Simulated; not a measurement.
# Mn2F6, PBE: a self-consistent calculation at fixed positions

Program: an electronic-structure code (development build), plane waves with its own PAW datasets. The cell is a known structure type with other elements put in, at an estimated volume. It was generated, and needn't be a real material.

## Input

Lengths are in Å, energies in eV and positions fractional. Keys for the starting density, mixing and convergence are left out.

```yaml
crystal:
  lattice:
    - [3.92518681, 0.0, 0.0]
    - [0.0, 3.92518681, 0.0]
    - [0.0, 0.0, 7.85037363]
  atoms:
    - { symbol: Mn, position: [0.0, 0.0, 0.0], spin: 4.0 }
    - { symbol: Mn, position: [0.0, 0.0, 0.5], spin: 4.0 }
    - { symbol: F, position: [0.5, 0.0, 0.0] }
    - { symbol: F, position: [0.5, 0.0, 0.5] }
    - { symbol: F, position: [0.0, 0.5, 0.0] }
    - { symbol: F, position: [0.0, 0.5, 0.5] }
    - { symbol: F, position: [0.0, 0.0, 0.25] }
    - { symbol: F, position: [0.0, 0.0, 0.75] }
kpoints:
  mp_grid: { grid: [5, 5, 3], shift: [0.5, 0.5, 0.0] }
magnetization:
  spin_polarized: true
scf:
  occupations: { method: fermi_dirac }
hamiltonian:
  pseudopotentials: { kind: paw }
  xc: pbe
basis:
  ecutwfc: 420
```

## Result

- Free energy: -12650.8259 eV per cell, -1581.3532 eV per atom (its zero depends on the PAW datasets)
- Energy extrapolated to zero smearing: -12650.8073 eV per cell
- Valence electrons: 72
- k-points at the start of the run: 12
- Spin: collinear
- Total spin moment of the cell: about 8.0 μB

Electrons near each atom are the smooth valence density's integral over a sphere (radii in Å: Mn 1.40, F 0.96). The spheres may overlap, only waves up to 11 Å⁻¹ are summed, and the values aren't ionic charges. The spin moments are the program's own, from other spheres that don't overlap.

| Atom | Electrons | Spin moment, μB |
|---|---|---|
| Mn 1 | 14.72 | 3.37 |
| Mn 2 | 14.72 | 3.37 |
| F 3 | 6.70 | 0.05 |
| F 4 | 6.70 | 0.05 |
| F 5 | 6.70 | 0.05 |
| F 6 | 6.70 | 0.05 |
| F 7 | 6.71 | 0.05 |
| F 8 | 6.71 | 0.05 |

Long-wave Fourier components of the smooth valence density, as the integral over the cell of the density times exp(-iG·r), in electrons:

| h k l | d, Å | Re | Im |
|---|---|---|---|
| 0 0 2 | 3.925 | 35.1 | 0.00 |
| 0 1 0 | 3.925 | 35.1 | 0.00 |
| 1 0 0 | 3.925 | 35.1 | 0.00 |
| 0 1 2 | 2.776 | 8.87 | 0.00 |
| 0 1 -2 | 2.776 | 8.87 | 0.00 |
| 1 0 2 | 2.776 | 8.87 | 0.00 |
| 1 0 -2 | 2.776 | 8.87 | 0.00 |
| 1 1 0 | 2.776 | 8.88 | 0.00 |
| 1 -1 0 | 2.776 | 8.88 | 0.00 |
| 1 1 2 | 2.266 | -10.1 | 0.00 |
| 1 1 -2 | 2.266 | -10.1 | 0.00 |
| 1 -1 2 | 2.266 | -10.1 | 0.00 |
| 1 -1 -2 | 2.266 | -10.1 | 0.00 |
| 0 0 4 | 1.963 | 38.2 | 0.00 |

This state isn't known to be the ground state.
